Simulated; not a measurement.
# In2YbCo2, r2SCAN +U: a self-consistent calculation at fixed positions

Program: an electronic-structure code (development build), plane waves with its own PAW datasets. The cell is a known structure type with other elements put in, at an estimated volume. It was generated, and needn't be a real material.

## Input

Lengths are in Å, energies in eV and positions fractional. Keys for the starting density, mixing and convergence are left out.

```yaml
crystal:
  lattice:
    - [0.0, 4.29628311, 0.0]
    - [4.29628311, 0.0, 0.0]
    - [2.14814105, 2.14814105, -5.27495268]
  atoms:
    - { symbol: In, position: [0.376, 0.376, 0.248] }
    - { symbol: In, position: [0.624, 0.624, 0.752] }
    - { symbol: Yb, position: [0.0, 0.0, 0.0] }
    - { symbol: Co, position: [0.75, 0.25, 0.5] }
    - { symbol: Co, position: [0.25, 0.75, 0.5] }
kpoints:
  mp_grid: { grid: [5, 5, 4], shift: [0.0, 0.0, 0.0] }
magnetization:
  spin_polarized: true
scf:
  occupations: { method: fermi_dirac }
hamiltonian:
  pseudopotentials: { kind: paw }
  xc: r2scan
  hubbard:
    projectors: all-electron-ortho-atomic
    sites: [{ species: Co, l: d, u_eff: 4.25 }]
basis:
  ecutwfc: 500
```

## Result

- Free energy: -35289.6699 eV per cell, -7057.9340 eV per atom (its zero depends on the PAW datasets)
- Energy extrapolated to zero smearing: -35289.5885 eV per cell
- Valence electrons: 84
- k-points at the start of the run: 51 (the crystal's symmetry wasn't imposed)
- Spin: collinear
- Total spin moment of the cell: about 0.0 μB

Electrons near each atom are the smooth valence density's integral over a sphere (radii in Å: In 1.40, Yb 1.40, Co 1.39). The spheres may overlap, only waves up to 11 Å⁻¹ are summed, and the values aren't ionic charges. The spin moments are the program's own, from other spheres that don't overlap.

| Atom | Electrons | Spin moment, μB |
|---|---|---|
| In 1 | 11.87 | 0.00 |
| In 2 | 11.87 | 0.00 |
| Yb 3 | 21.98 | 0.00 |
| Co 4 | 16.53 | 1.92 |
| Co 5 | 16.53 | -1.92 |

Long-wave Fourier components of the smooth valence density, as its integral over the cell times exp(-iG·r), in electrons:

| h k l | d, Å | Re | Im |
|---|---|---|---|
| 0 0 1 | 5.275 | -9.57 | 0.00 |
| 0 1 0 | 3.979 | 5.58 | 0.00 |
| 1 0 0 | 3.979 | 5.58 | 0.00 |
| 0 1 1 | 3.979 | 5.59 | 0.00 |
| 1 0 1 | 3.979 | 5.59 | 0.00 |
| 1 -1 0 | 3.038 | 6.49 | 0.00 |
| 1 1 1 | 3.038 | 6.49 | 0.00 |
| 0 1 -1 | 2.721 | 25.0 | 0.00 |
| 1 0 -1 | 2.721 | 25.0 | 0.00 |
| 0 1 2 | 2.721 | 25.0 | 0.00 |
| 1 0 2 | 2.721 | 25.0 | 0.00 |
| 0 0 2 | 2.638 | 25.1 | 0.00 |
| 1 1 0 | 2.633 | 38.7 | 0.00 |
| 1 -1 1 | 2.633 | 38.7 | 0.00 |

This state isn't known to be the ground state.
